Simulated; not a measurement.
# I3Re, r2SCAN: a self-consistent calculation at fixed positions

Program: an electronic-structure code (development build), plane waves with its own PAW datasets. The cell is a known structure type with other elements put in, at an estimated volume. It was generated, and needn't be a real material.

## Input

Lengths are in Å, energies in eV and positions fractional. Keys for the starting density, mixing and convergence are left out.

```yaml
crystal:
  lattice:
    - [5.0349, 0.0, 0.0]
    - [0.0, 5.0349, 0.0]
    - [0.0, 0.0, 5.0349]
  atoms:
    - { symbol: I, position: [0.0, 0.5, 0.5] }
    - { symbol: I, position: [0.5, 0.0, 0.5] }
    - { symbol: I, position: [0.5, 0.5, 0.0] }
    - { symbol: Re, position: [0.0, 0.0, 0.0] }
kpoints:
  mp_grid: { grid: [4, 4, 4], shift: [0.5, 0.5, 0.5] }
magnetization:
  spin_polarized: false
scf:
  occupations: { method: fermi_dirac }
  lower_state_search: "off"
hamiltonian:
  pseudopotentials: { kind: paw }
  xc: r2scan
basis:
  ecutwfc: 500
```

## Result

- Free energy: -33456.4452 eV per cell, -8364.1113 eV per atom (its zero depends on the PAW datasets)
- Energy extrapolated to zero smearing: -33456.2984 eV per cell
- Valence electrons: 66
- k-points at the start of the run: 4
- Spin: not polarised

Electrons near each atom are the smooth valence density's integral over a sphere (radii in Å: I 1.40, Re 1.40). The spheres may overlap, only waves up to 11 Å⁻¹ are summed, and the values aren't ionic charges.

| Atom | Electrons |
|---|---|
| I 1 | 14.96 |
| I 2 | 14.96 |
| I 3 | 14.96 |
| Re 4 | 12.88 |

Long-wave Fourier components of the smooth valence density, as its integral over the cell times exp(-iG·r), in electrons:

| h k l | d, Å | Re | Im |
|---|---|---|---|
| 0 0 1 | 5.035 | -2.10 | 0.00 |
| 0 1 0 | 5.035 | -2.10 | 0.00 |
| 1 0 0 | 5.035 | -2.10 | 0.00 |
| 0 1 1 | 3.560 | -1.95 | 0.00 |
| 0 1 -1 | 3.560 | -1.95 | 0.00 |
| 1 0 1 | 3.560 | -1.95 | 0.00 |
| 1 0 -1 | 3.560 | -1.95 | 0.00 |
| 1 1 0 | 3.560 | -1.95 | 0.00 |
| 1 -1 0 | 3.560 | -1.95 | 0.00 |
| 1 1 1 | 2.907 | 37.2 | 0.00 |
| 1 1 -1 | 2.907 | 37.2 | 0.00 |
| 1 -1 1 | 2.907 | 37.2 | 0.00 |
| 1 -1 -1 | 2.907 | 37.2 | 0.00 |
| 0 0 2 | 2.518 | 32.2 | 0.00 |

This state isn't known to be the ground state.
